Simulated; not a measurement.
# As2H2Sr, r2SCAN: a self-consistent calculation at fixed positions

Program: an electronic-structure code (development build), plane waves with its own PAW datasets. The cell is a known structure type with other elements put in, at an estimated volume. It was generated, and needn't be a real material.

## Input

Lengths are in Å, energies in eV and positions fractional. Keys for the starting density, mixing and convergence are left out.

```yaml
crystal:
  lattice:
    - [0.0, 4.103866, 0.0]
    - [4.103866, 0.0, 0.0]
    - [2.051933, 2.051933, -5.003028]
  atoms:
    - { symbol: As, position: [0.386, 0.386, 0.228] }
    - { symbol: As, position: [0.614, 0.614, 0.772] }
    - { symbol: H, position: [0.75, 0.25, 0.5] }
    - { symbol: H, position: [0.25, 0.75, 0.5] }
    - { symbol: Sr, position: [0.0, 0.0, 0.0] }
kpoints:
  mp_grid: { grid: [5, 5, 4], shift: [0.5, 0.5, 0.5] }
magnetization:
  spin_polarized: false
scf:
  occupations: { method: fermi_dirac, width: 0.0377 }
  lower_state_search: "off"
hamiltonian:
  pseudopotentials: { kind: paw }
  xc: r2scan
basis:
  ecutwfc: 500
```

## Result

- Free energy: -13315.3415 eV per cell, -2663.0683 eV per atom (its zero depends on the PAW datasets)
- Energy extrapolated to zero smearing: -13315.3403 eV per cell
- Valence electrons: 42
- k-points at the start of the run: 30
- Spin: not polarised

Electrons near each atom are the smooth valence density's integral over a sphere (radii in Å: As 1.40, H 0.66, Sr 1.40). The spheres may overlap, only waves up to 11 Å⁻¹ are summed, and the values aren't ionic charges.

| Atom | Electrons |
|---|---|
| As 1 | 14.13 |
| As 2 | 14.13 |
| H 3 | 0.49 |
| H 4 | 0.49 |
| Sr 5 | 8.09 |

Long-wave Fourier components of the smooth valence density, as its integral over the cell times exp(-iG·r), in electrons:

| h k l | d, Å | Re | Im |
|---|---|---|---|
| 0 0 1 | 5.003 | 8.94 | 0.00 |
| 0 1 0 | 3.797 | -11.5 | 0.00 |
| 0 1 1 | 3.797 | -11.5 | 0.00 |
| 1 0 0 | 3.797 | -11.5 | 0.00 |
| 1 0 1 | 3.797 | -11.5 | 0.00 |
| 1 1 1 | 2.902 | 22.7 | 0.00 |
| 1 -1 0 | 2.902 | 22.7 | 0.00 |
| 0 1 2 | 2.588 | 13.7 | 0.00 |
| 0 1 -1 | 2.588 | 13.7 | 0.00 |
| 1 0 2 | 2.588 | 13.7 | 0.00 |
| 1 0 -1 | 2.588 | 13.7 | 0.00 |
| 1 1 0 | 2.510 | 7.19 | 0.00 |
| 1 1 2 | 2.510 | 7.19 | 0.00 |
| 1 -1 1 | 2.510 | 7.19 | 0.00 |

This state isn't known to be the ground state.
